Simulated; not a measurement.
# Se2Cu3Cl2S6, r2SCAN: a self-consistent calculation at fixed positions

Program: an electronic-structure code (development build), plane waves with its own PAW datasets. The cell is a slab in vacuum. It was generated, and needn't be a real material.

## Input

Lengths are in Å, energies in eV and positions fractional. Keys for the starting density, mixing and convergence are left out.

```yaml
crystal:
  lattice:
    - [6.054608, 0.0, 0.0]
    - [2.376465, 8.115666, 0.0]
    - [0.0, 0.0, 21.90159934]
  atoms:
    - { symbol: Se, position: [0.861715, 0.74296, 0.38809951] }
    - { symbol: Se, position: [0.266328, 0.322111, 0.46911855] }
    - { symbol: Cu, position: [0.05741, 0.024717, 0.4310546] }
    - { symbol: Cu, position: [0.62183, 0.91412, 0.53461042] }
    - { symbol: Cu, position: [0.802025, 0.303239, 0.57197722] }
    - { symbol: Cl, position: [0.430909, 0.705689, 0.50408152] }
    - { symbol: Cl, position: [0.973385, 0.511481, 0.60821524] }
    - { symbol: S, position: [0.378448, 0.993876, 0.61190049] }
    - { symbol: S, position: [0.294329, 0.164999, 0.39911631] }
    - { symbol: S, position: [0.024162, 0.216373, 0.4939137] }
    - { symbol: S, position: [0.839081, 0.890477, 0.45193477] }
    - { symbol: S, position: [0.52862, 0.217487, 0.51637337] }
    - { symbol: S, position: [0.89552, 0.993321, 0.59196787] }
kpoints:
  mp_grid: { grid: [3, 3, 1], shift: [0.5, 0.5, 0.0] }
magnetization:
  spin_polarized: false
scf:
  occupations: { method: methfessel_paxton, width: 0.1156 }
  lower_state_search: "off"
hamiltonian:
  pseudopotentials: { kind: paw }
  xc: r2scan
efield:
  axis: 3
  dipole_correction: true
basis:
  ecutwfc: 500
```

## Result

- Free energy: -38444.2317 eV per cell, -2957.2486 eV per atom (its zero depends on the PAW datasets)
- Energy extrapolated to zero smearing: -38444.2256 eV per cell
- Valence electrons: 139
- k-points at the start of the run: 5
- Spin: not polarised

Electrons near each atom are the smooth valence density's integral over a sphere (radii in Å: Se 1.40, Cu 1.40, Cl 1.28, S 1.32). The spheres may overlap, only waves up to 11 Å⁻¹ are summed, and the values aren't ionic charges.

| Atom | Electrons |
|---|---|
| Se 1 | 15.41 |
| Se 2 | 16.21 |
| Cu 3 | 19.07 |
| Cu 4 | 18.72 |
| Cu 5 | 18.43 |
| Cl 6 | 6.11 |
| Cl 7 | 6.10 |
| S 8 | 4.94 |
| S 9 | 5.64 |
| S 10 | 5.85 |
| S 11 | 6.10 |
| S 12 | 5.85 |
| S 13 | 5.02 |

Long-wave Fourier components of the smooth valence density, as its integral over the cell times exp(-iG·r), in electrons:

| h k l | d, Å | Re | Im |
|---|---|---|---|
| 0 0 1 | 21.902 | -124 | -2.08 |
| 0 0 2 | 10.951 | 85.6 | 2.96 |
| 0 1 0 | 8.116 | 31.7 | -13.5 |
| 0 1 1 | 7.610 | -19.8 | 8.77 |
| 0 1 -1 | 7.610 | -38.1 | 19.9 |
| 0 0 3 | 7.301 | -39.1 | -1.96 |
| 0 1 2 | 6.520 | 7.75 | -6.14 |
| 0 1 -2 | 6.520 | 35.1 | -25.2 |
| 1 0 0 | 5.811 | 19.0 | 16.8 |
| 1 0 1 | 5.616 | -23.7 | -23.9 |
| 1 0 -1 | 5.616 | -4.40 | -4.01 |
| 1 1 0 | 5.515 | -17.7 | -1.30 |
| 0 0 4 | 5.475 | 0.57 | -0.70 |
| 0 1 3 | 5.428 | -0.35 | 4.50 |

This state isn't known to be the ground state.
